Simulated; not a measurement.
# Zr2Si2O8, BLYP: a self-consistent calculation at fixed positions

Program: an electronic-structure code (development build), plane waves with its own PAW datasets. The cell matches entry 1533390 of the Crystallography Open Database, at 1.008 times its volume per atom.

## Input

Lengths are in Å, energies in eV and positions fractional. Keys for the starting density, mixing and convergence are left out.

```yaml
crystal:
  lattice:
    - [-2.35448337, 2.35448337, 5.30227568]
    - [2.35448337, -2.35448337, 5.30227568]
    - [2.35448337, 2.35448337, -5.30227568]
  atoms:
    - { symbol: Zr, position: [0.5, 0.5, 0.0] }
    - { symbol: Zr, position: [0.25, 0.75, 0.5] }
    - { symbol: Si, position: [0.0, 0.0, 0.0] }
    - { symbol: Si, position: [0.75, 0.25, 0.5] }
    - { symbol: O, position: [0.24, 0.34, 0.4] }
    - { symbol: O, position: [0.09, 0.19, 0.6] }
    - { symbol: O, position: [0.94, 0.84, 0.6] }
    - { symbol: O, position: [0.59, 0.49, 0.4] }
    - { symbol: O, position: [0.51, 0.91, 0.1] }
    - { symbol: O, position: [0.66, 0.06, 0.9] }
    - { symbol: O, position: [0.81, 0.41, 0.9] }
    - { symbol: O, position: [0.16, 0.76, 0.1] }
kpoints:
  mp_grid: { grid: [4, 4, 5], shift: [0.0, 0.0, 0.0] }
magnetization:
  spin_polarized: false
scf:
  occupations: { method: fermi_dirac, width: 0.0482 }
  lower_state_search: "off"
hamiltonian:
  pseudopotentials: { kind: paw }
  xc: blyp
basis:
  ecutwfc: 420
```

## Result

- Free energy: -14243.3398 eV per cell, -1186.9450 eV per atom (its zero depends on the PAW datasets)
- Energy extrapolated to zero smearing: -14243.3398 eV per cell
- Valence electrons: 80
- k-points at the start of the run: 42
- Spin: not polarised

Electrons near each atom are the smooth valence density's integral over a sphere (radii in Å: Zr 1.40, Si 1.40, O 0.95). The spheres may overlap, only waves up to 11 Å⁻¹ are summed, and the values aren't ionic charges.

| Atom | Electrons |
|---|---|
| Zr 1 | 10.10 |
| Zr 2 | 10.10 |
| Si 3 | 6.51 |
| Si 4 | 6.51 |
| O 5 | 5.90 |
| O 6 | 5.90 |
| O 7 | 5.90 |
| O 8 | 5.90 |
| O 9 | 5.90 |
| O 10 | 5.90 |
| O 11 | 5.90 |
| O 12 | 5.90 |

Long-wave Fourier components of the smooth valence density, as its integral over the cell times exp(-iG·r), in electrons:

| h k l | d, Å | Re | Im |
|---|---|---|---|
| 0 1 0 | 4.304 | -4.14 | 4.14 |
| 0 1 -1 | 4.304 | -4.14 | -4.14 |
| 1 0 0 | 4.304 | -4.14 | -4.14 |
| 1 0 -1 | 4.304 | -4.14 | 4.14 |
| 1 2 -2 | 2.827 | -0.21 | 0.21 |
| 1 2 -1 | 2.827 | -0.21 | -0.21 |
| 2 1 -2 | 2.827 | -0.21 | -0.21 |
| 2 1 -1 | 2.827 | -0.21 | 0.21 |
| 0 2 -1 | 2.820 | 12.3 | 0.00 |
| 1 1 0 | 2.820 | 12.3 | 0.00 |
| 1 1 -2 | 2.820 | 12.3 | 0.00 |
| 2 0 -1 | 2.820 | 12.3 | 0.00 |
| 2 2 -2 | 2.651 | -10.1 | 0.00 |
| 1 -1 1 | 2.354 | -10.4 | 0.00 |

This state isn't known to be the ground state.
